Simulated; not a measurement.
# Pb3S3, a composed functional: a self-consistent calculation at fixed positions

Program: an electronic-structure code (development build), plane waves with its own PAW datasets. The cell is a slab in vacuum. It was generated, and needn't be a real material.

## Input

Lengths are in Å, energies in eV and positions fractional. Keys for the starting density, mixing and convergence are left out.

```yaml
crystal:
  lattice:
    - [4.284772, 0.0, 0.0]
    - [-2.186217, -3.602836, 0.0]
    - [0.0, 0.0, 25.62413693]
  atoms:
    - { symbol: Pb, position: [0.275987, 0.743353, 0.40436865] }
    - { symbol: Pb, position: [0.690773, 0.430851, 0.53622824] }
    - { symbol: Pb, position: [0.981012, 0.054341, 0.66828151] }
    - { symbol: S, position: [0.626075, 0.428117, 0.33171849] }
    - { symbol: S, position: [0.980873, 0.082275, 0.4624871] }
    - { symbol: S, position: [0.347506, 0.783978, 0.59940189] }
kpoints:
  mp_grid: { grid: [5, 5, 1], shift: [0.5, 0.0, 0.0] }
magnetization:
  spin_polarized: false
scf:
  occupations: { method: cold, width: 0.0798 }
  lower_state_search: "off"
hamiltonian:
  pseudopotentials: { kind: paw }
  xc: { exchange: r2scan, correlation: pbe }
efield:
  axis: 3
  dipole_correction: true
basis:
  ecutwfc: 500
```

## Result

- Free energy: -38475.2017 eV per cell, -6412.5336 eV per atom (its zero depends on the PAW datasets)
- Energy extrapolated to zero smearing: -38475.2004 eV per cell
- Valence electrons: 60
- k-points at the start of the run: 13
- Spin: not polarised

Electrons near each atom are the smooth valence density's integral over a sphere (radii in Å: Pb 1.40, S 1.32). The spheres may overlap, only waves up to 11 Å⁻¹ are summed, and the values aren't ionic charges.

| Atom | Electrons |
|---|---|
| Pb 1 | 11.78 |
| Pb 2 | 11.82 |
| Pb 3 | 11.80 |
| S 4 | 4.97 |
| S 5 | 5.27 |
| S 6 | 5.26 |

Long-wave Fourier components of the smooth valence density, as its integral over the cell times exp(-iG·r), in electrons:

| h k l | d, Å | Re | Im |
|---|---|---|---|
| 0 0 1 | 25.624 | -45.2 | 4.21 |
| 0 0 2 | 12.812 | 13.8 | -2.80 |
| 0 0 3 | 8.541 | 8.75 | -2.83 |
| 0 0 4 | 6.406 | -10.4 | 5.69 |
| 0 0 5 | 5.125 | 0.57 | -1.11 |
| 0 0 6 | 4.271 | 4.47 | -8.17 |
| 1 -1 0 | 3.703 | -0.56 | -2.95 |
| 1 -1 1 | 3.664 | -0.45 | 11.9 |
| 1 -1 -1 | 3.664 | 6.63 | -4.50 |
| 1 0 0 | 3.663 | 3.17 | 0.59 |
| 0 0 7 | 3.661 | 0.47 | 14.8 |
| 1 0 1 | 3.626 | -4.33 | 7.12 |
| 1 0 -1 | 3.626 | 3.29 | -8.42 |
| 0 1 0 | 3.603 | 0.56 | 2.30 |

This state isn't known to be the ground state.
